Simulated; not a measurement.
# CsAgF3, PBEsol with spin-orbit coupling: a self-consistent calculation at fixed positions

Program: an electronic-structure code (development build), plane waves with its own PAW datasets. The cell is a known structure type with other elements put in, at an estimated volume, with no exact symmetry. It was generated, and needn't be a real material.

## Input

Lengths are in Å, energies in eV and positions fractional. Keys for the starting density, mixing and convergence are left out.

```yaml
crystal:
  lattice:
    - [4.42749803, -0.07223337, 0.01511602]
    - [-0.07223337, 4.34713229, -0.0998544]
    - [0.01511602, -0.0998544, 4.4095437]
  atoms:
    - { symbol: Cs, position: [0.961857, 0.967126, 0.984881] }
    - { symbol: Ag, position: [0.536235, 0.46729, 0.475541] }
    - { symbol: F, position: [0.002963, 0.490921, 0.502968] }
    - { symbol: F, position: [0.521782, 0.98047, 0.483762] }
    - { symbol: F, position: [0.476441, 0.494985, 0.977735] }
kpoints:
  mp_grid: { grid: [4, 4, 4], shift: [0.5, 0.5, 0.5] }
magnetization:
  noncollinear: true
  spin_orbit: true
scf:
  occupations: { method: fermi_dirac, width: 0.0165 }
hamiltonian:
  pseudopotentials: { kind: paw_fr }
  xc: pbesol
basis:
  ecutwfc: 420
```

## Result

- Free energy: -15516.5581 eV per cell, -3103.3116 eV per atom (its zero depends on the PAW datasets)
- Energy extrapolated to zero smearing: -15516.5557 eV per cell
- Valence electrons: 49
- k-points at the start of the run: 32
- Spin: spinor wavefunctions, with every site's spin moment under 0.01 μB

Electrons near each atom are the smooth valence density's integral over a sphere (radii in Å: Cs 1.40, Ag 1.40, F 0.96). The spheres may overlap, only waves up to 11 Å⁻¹ are summed, and the values aren't ionic charges.

| Atom | Electrons |
|---|---|
| Cs 1 | 6.71 |
| Ag 2 | 17.97 |
| F 3 | 6.65 |
| F 4 | 6.65 |
| F 5 | 6.64 |

Long-wave Fourier components of the smooth valence density, as its integral over the cell times exp(-iG·r), in electrons:

| h k l | d, Å | Re | Im |
|---|---|---|---|
| 1 0 0 | 4.426 | -16.0 | 4.51 |
| 0 0 1 | 4.406 | -16.2 | -1.49 |
| 0 1 0 | 4.342 | -16.2 | -1.84 |
| 0 1 -1 | 3.165 | 10.6 | 1.96 |
| 1 -1 0 | 3.151 | 9.61 | -2.81 |
| 1 0 1 | 3.131 | 10.5 | -1.47 |
| 1 0 -1 | 3.114 | 9.33 | -5.68 |
| 1 1 0 | 3.050 | 9.86 | 1.90 |
| 0 1 1 | 3.025 | 9.41 | 3.38 |
| 1 -1 1 | 2.609 | 6.12 | 3.40 |
| 1 1 -1 | 2.541 | 5.77 | 2.51 |
| 1 -1 -1 | 2.519 | 7.20 | 3.80 |
| 1 1 1 | 2.476 | 5.14 | 1.55 |
| 2 0 0 | 2.213 | 22.4 | -3.77 |

A later search on this cell and these settings reached a state 1.3 meV per atom lower, so the state above isn't the ground state.
